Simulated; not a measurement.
# Te4Ga2Ag2, PBE with spin-orbit coupling: a self-consistent calculation at fixed positions

Program: an electronic-structure code (development build), plane waves with its own PAW datasets. The cell is a known structure type with other elements put in, at an estimated volume. It was generated, and needn't be a real material.

## Input

Lengths are in Å, energies in eV and positions fractional. Keys for the starting density, mixing and convergence are left out.

```yaml
crystal:
  lattice:
    - [0.0, 6.184237, 0.0]
    - [6.184237, 0.0, 0.0]
    - [3.092118, 3.092118, -6.062598]
  atoms:
    - { symbol: Te, position: [0.375, 0.375, 0.75] }
    - { symbol: Te, position: [0.625, 0.125, 0.25] }
    - { symbol: Te, position: [0.875, 0.875, 0.75] }
    - { symbol: Te, position: [0.125, 0.625, 0.25] }
    - { symbol: Ga, position: [0.5, 0.5, 0.0] }
    - { symbol: Ga, position: [0.25, 0.75, 0.5] }
    - { symbol: Ag, position: [0.0, 0.0, 0.0] }
    - { symbol: Ag, position: [0.75, 0.25, 0.5] }
kpoints:
  mp_grid: { grid: [3, 3, 3], shift: [0.0, 0.0, 0.0] }
magnetization:
  noncollinear: true
  spin_orbit: true
scf:
  occupations: { method: fermi_dirac }
hamiltonian:
  pseudopotentials: { kind: paw_fr }
  xc: pbe
basis:
  ecutwfc: 420
```

## Result

- Free energy: -50684.5084 eV per cell, -6335.5635 eV per atom (its zero depends on the PAW datasets)
- Energy extrapolated to zero smearing: -50684.5008 eV per cell
- Valence electrons: 128
- k-points at the start of the run: 6
- Spin: spinor wavefunctions, with every site's spin moment under 0.01 μB

Electrons near each atom are the smooth valence density's integral over a sphere (radii in Å: Te 1.40, Ga 1.40, Ag 1.40). The spheres may overlap, only waves up to 11 Å⁻¹ are summed, and the values aren't ionic charges.

| Atom | Electrons |
|---|---|
| Te 1 | 14.22 |
| Te 2 | 14.22 |
| Te 3 | 14.22 |
| Te 4 | 14.22 |
| Ga 5 | 11.99 |
| Ga 6 | 11.99 |
| Ag 7 | 18.24 |
| Ag 8 | 18.24 |

Long-wave Fourier components of the smooth valence density, as its integral over the cell times exp(-iG·r), in electrons:

| h k l | d, Å | Re | Im |
|---|---|---|---|
| 0 1 0 | 5.509 | 5.29 | -5.29 |
| 0 1 1 | 5.509 | 5.29 | 5.29 |
| 1 0 0 | 5.509 | 5.29 | 5.29 |
| 1 0 1 | 5.509 | 5.29 | -5.29 |
| 1 1 2 | 3.547 | 47.7 | -42.8 |
| 1 1 0 | 3.547 | 47.7 | 42.8 |
| 1 -1 1 | 3.547 | 47.7 | 42.8 |
| 1 -1 -1 | 3.547 | 47.7 | -42.8 |
| 0 1 2 | 3.383 | 4.13 | -4.13 |
| 0 1 -1 | 3.383 | 4.13 | 4.13 |
| 1 0 2 | 3.383 | 4.13 | 4.13 |
| 1 0 -1 | 3.383 | 4.13 | -4.13 |
| 0 2 1 | 3.092 | 5.61 | 0.00 |
| 2 0 1 | 3.092 | 5.61 | 0.00 |

This state isn't known to be the ground state.
